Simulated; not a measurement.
# PbGeC4Li2, PBE: a self-consistent calculation at fixed positions

Program: an electronic-structure code (development build), plane waves with its own PAW datasets. The cell is a known structure type with other elements put in, then strained and with its atoms displaced. It was generated, and needn't be a real material.

## Input

Lengths are in Å, energies in eV and positions fractional. Keys for the starting density, mixing and convergence are left out.

```yaml
crystal:
  lattice:
    - [-2.897764, 2.693124, 3.242305]
    - [2.809572, -2.869285, 3.316242]
    - [2.854208, 2.825729, -3.390365]
  atoms:
    - { symbol: Pb, position: [0.006204, 0.01277, 0.023682] }
    - { symbol: Ge, position: [0.490944, 0.487679, 0.998512] }
    - { symbol: C, position: [0.459413, 0.45984, 0.590658] }
    - { symbol: C, position: [0.550368, 0.140637, 0.994872] }
    - { symbol: C, position: [0.848744, 0.854269, 0.38619] }
    - { symbol: C, position: [0.12854, 0.534744, 0.988067] }
    - { symbol: Li, position: [0.752145, 0.256761, 0.500916] }
    - { symbol: Li, position: [0.259826, 0.741619, 0.487945] }
kpoints:
  mp_grid: { grid: [5, 4, 5], shift: [0.5, 0.5, 0.5] }
magnetization:
  spin_polarized: false
scf:
  occupations: { method: fermi_dirac }
  lower_state_search: "off"
hamiltonian:
  pseudopotentials: { kind: paw }
  xc: pbe
basis:
  ecutwfc: 420
```

## Result

- Free energy: -17600.2468 eV per cell, -2200.0309 eV per atom (its zero depends on the PAW datasets)
- Energy extrapolated to zero smearing: -17600.1671 eV per cell
- Valence electrons: 50
- k-points at the start of the run: 50
- Spin: not polarised

Electrons near each atom are the smooth valence density's integral over a sphere (radii in Å: Pb 1.40, Ge 1.40, C 1.06, Li 1.40). The spheres may overlap, only waves up to 11 Å⁻¹ are summed, and the values aren't ionic charges.

| Atom | Electrons |
|---|---|
| Pb 1 | 11.94 |
| Ge 2 | 14.07 |
| C 3 | 3.45 |
| C 4 | 3.52 |
| C 5 | 3.51 |
| C 6 | 3.50 |
| Li 7 | 3.41 |
| Li 8 | 3.34 |

Long-wave Fourier components of the smooth valence density, as its integral over the cell times exp(-iG·r), in electrons:

| h k l | d, Å | Re | Im |
|---|---|---|---|
| 1 0 -1 | 4.342 | -3.00 | 0.74 |
| 0 1 -1 | 4.334 | -3.37 | 0.01 |
| 0 1 0 | 4.227 | -3.80 | -1.70 |
| 1 0 0 | 4.110 | -3.53 | -0.55 |
| 1 -1 0 | 3.983 | 17.0 | 0.52 |
| 0 0 1 | 3.917 | 17.0 | -1.43 |
| 1 1 -1 | 3.275 | 9.71 | 1.89 |
| 1 -1 -1 | 2.831 | 12.7 | 1.17 |
| 1 -1 1 | 2.756 | 12.6 | -1.33 |
| 1 1 -2 | 2.586 | 18.8 | 8.05 |
| 0 2 -1 | 2.555 | 17.9 | -4.94 |
| 2 0 -1 | 2.505 | 17.8 | -5.27 |
| 1 1 0 | 2.445 | 17.1 | 5.94 |
| 1 0 -2 | 2.375 | -2.64 | -1.92 |

This state isn't known to be the ground state.
